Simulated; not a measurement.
# Mo2Ta2N2, PBE: a self-consistent calculation at fixed positions

Program: an electronic-structure code (development build), plane waves with its own PAW datasets. The cell matches entry 1525430 of the Crystallography Open Database, at 1.041 times its volume per atom.

## Input

Lengths are in Å, energies in eV and positions fractional. Keys for the starting density, mixing and convergence are left out.

```yaml
crystal:
  lattice:
    - [3.122307, 0.0, 0.0]
    - [0.0, 3.122307, 0.0]
    - [0.0, 0.0, 7.904575]
  atoms:
    - { symbol: Mo, position: [0.0, 0.5, 0.9] }
    - { symbol: Mo, position: [0.5, 0.0, 0.1] }
    - { symbol: Ta, position: [0.0, 0.5, 0.335] }
    - { symbol: Ta, position: [0.5, 0.0, 0.665] }
    - { symbol: "N", position: [0.0, 0.5, 0.617] }
    - { symbol: "N", position: [0.5, 0.0, 0.383] }
kpoints:
  mp_grid: { grid: [6, 6, 3], shift: [0.5, 0.5, 0.5] }
magnetization:
  spin_polarized: false
scf:
  occupations: { method: fermi_dirac }
  lower_state_search: "off"
hamiltonian:
  pseudopotentials: { kind: paw }
  xc: pbe
basis:
  ecutwfc: 420
```

## Result

- Free energy: -30548.9968 eV per cell, -5091.4995 eV per atom (its zero depends on the PAW datasets)
- Energy extrapolated to zero smearing: -30548.9612 eV per cell
- Valence electrons: 64
- k-points at the start of the run: 12
- Spin: not polarised

Electrons near each atom are the smooth valence density's integral over a sphere (radii in Å: Mo 1.40, Ta 1.40, N 1.02). The spheres may overlap, only waves up to 11 Å⁻¹ are summed, and the values aren't ionic charges.

| Atom | Electrons |
|---|---|
| Mo 1 | 12.87 |
| Mo 2 | 12.87 |
| Ta 3 | 11.40 |
| Ta 4 | 11.40 |
| N 5 | 5.03 |
| N 6 | 5.03 |

Long-wave Fourier components of the smooth valence density, as its integral over the cell times exp(-iG·r), in electrons:

| h k l | d, Å | Re | Im |
|---|---|---|---|
| 0 0 1 | 7.905 | 1.88 | 0.00 |
| 0 0 2 | 3.952 | -1.37 | 0.00 |
| 0 1 1 | 2.904 | 0.00 | -2.28 |
| 0 1 -1 | 2.904 | 0.00 | 2.28 |
| 1 0 1 | 2.904 | 0.00 | 2.28 |
| 1 0 -1 | 2.904 | 0.00 | -2.28 |
| 0 0 3 | 2.635 | 10.3 | 0.00 |
| 0 1 2 | 2.450 | 0.00 | -14.5 |
| 0 1 -2 | 2.450 | 0.00 | 14.5 |
| 1 0 2 | 2.450 | 0.00 | 14.5 |
| 1 0 -2 | 2.450 | 0.00 | -14.5 |
| 1 1 0 | 2.208 | -23.4 | 0.00 |
| 1 -1 0 | 2.208 | -23.4 | 0.00 |
| 1 1 1 | 2.126 | -0.35 | 0.00 |

This state isn't known to be the ground state.
